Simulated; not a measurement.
# Er4Pd4Ir2, PBE: a self-consistent calculation at fixed positions

Program: an electronic-structure code (development build), plane waves with its own PAW datasets. The cell is a known structure type with other elements put in, at an estimated volume. It was generated, and needn't be a real material.

## Input

Lengths are in Å, energies in eV and positions fractional. Keys for the starting density, mixing and convergence are left out.

```yaml
crystal:
  lattice:
    - [7.19118284, 0.0, 0.0]
    - [0.0, 7.19118284, 0.0]
    - [0.0, 0.0, 3.42222117]
  atoms:
    - { symbol: Er, position: [0.1744, 0.6744, 0.5], spin: 3.0 }
    - { symbol: Er, position: [0.3256, 0.1744, 0.5], spin: 3.0 }
    - { symbol: Er, position: [0.8256, 0.3256, 0.5], spin: 3.0 }
    - { symbol: Er, position: [0.6744, 0.8256, 0.5], spin: 3.0 }
    - { symbol: Pd, position: [0.3763, 0.8763, 0.0], spin: 1.0 }
    - { symbol: Pd, position: [0.1237, 0.3763, 0.0], spin: 1.0 }
    - { symbol: Pd, position: [0.6237, 0.1237, 0.0], spin: 1.0 }
    - { symbol: Pd, position: [0.8763, 0.6237, 0.0], spin: 1.0 }
    - { symbol: Ir, position: [0.0, 0.0, 0.0], spin: 1.0 }
    - { symbol: Ir, position: [0.5, 0.5, 0.0], spin: 1.0 }
kpoints:
  mp_grid: { grid: [3, 3, 5], shift: [0.0, 0.0, 0.0] }
magnetization:
  spin_polarized: true
scf:
  occupations: { method: fermi_dirac, width: 0.0115 }
hamiltonian:
  pseudopotentials: { kind: paw }
  xc: pbe
basis:
  ecutwfc: 420
```

## Result

- Free energy: -100115.0484 eV per cell, -10011.5048 eV per atom (its zero depends on the PAW datasets)
- Energy extrapolated to zero smearing: -100115.0452 eV per cell
- Valence electrons: 194
- k-points at the start of the run: 23 (the crystal's symmetry wasn't imposed)
- Spin: collinear
- Total spin moment of the cell: about 10.8 μB

Electrons near each atom are the smooth valence density's integral over a sphere (radii in Å: Er 1.40, Pd 1.40, Ir 1.40). The spheres may overlap, only waves up to 11 Å⁻¹ are summed, and the values aren't ionic charges. The spin moments are the program's own, from other spheres that don't overlap.

| Atom | Electrons | Spin moment, μB |
|---|---|---|
| Er 1 | 20.19 | 2.67 |
| Er 2 | 20.19 | 2.67 |
| Er 3 | 20.19 | 2.67 |
| Er 4 | 20.19 | 2.67 |
| Pd 5 | 17.70 | 0.01 |
| Pd 6 | 17.70 | 0.01 |
| Pd 7 | 17.70 | 0.01 |
| Pd 8 | 17.70 | 0.01 |
| Ir 9 | 15.82 | 0.09 |
| Ir 10 | 15.83 | 0.09 |

Long-wave Fourier components of the smooth valence density, as its integral over the cell times exp(-iG·r), in electrons:

| h k l | d, Å | Re | Im |
|---|---|---|---|
| 1 1 0 | 5.085 | -18.5 | 0.00 |
| 1 -1 0 | 5.085 | -18.5 | 0.00 |
| 0 2 0 | 3.596 | -13.2 | 0.00 |
| 2 0 0 | 3.596 | -13.2 | 0.00 |
| 0 0 1 | 3.422 | 11.0 | 0.00 |
| 1 2 0 | 3.216 | -9.37 | 0.00 |
| 1 -2 0 | 3.216 | 9.36 | 0.00 |
| 2 1 0 | 3.216 | 9.36 | 0.00 |
| 2 -1 0 | 3.216 | -9.37 | 0.00 |
| 1 1 1 | 2.839 | 7.71 | 0.00 |
| 1 1 -1 | 2.839 | 7.71 | 0.00 |
| 1 -1 1 | 2.839 | 7.71 | 0.00 |
| 1 -1 -1 | 2.839 | 7.71 | 0.00 |
| 2 2 0 | 2.542 | 33.9 | 0.00 |

This state isn't known to be the ground state. An open f shell has many self-consistent states, and a run often ends in a higher one.
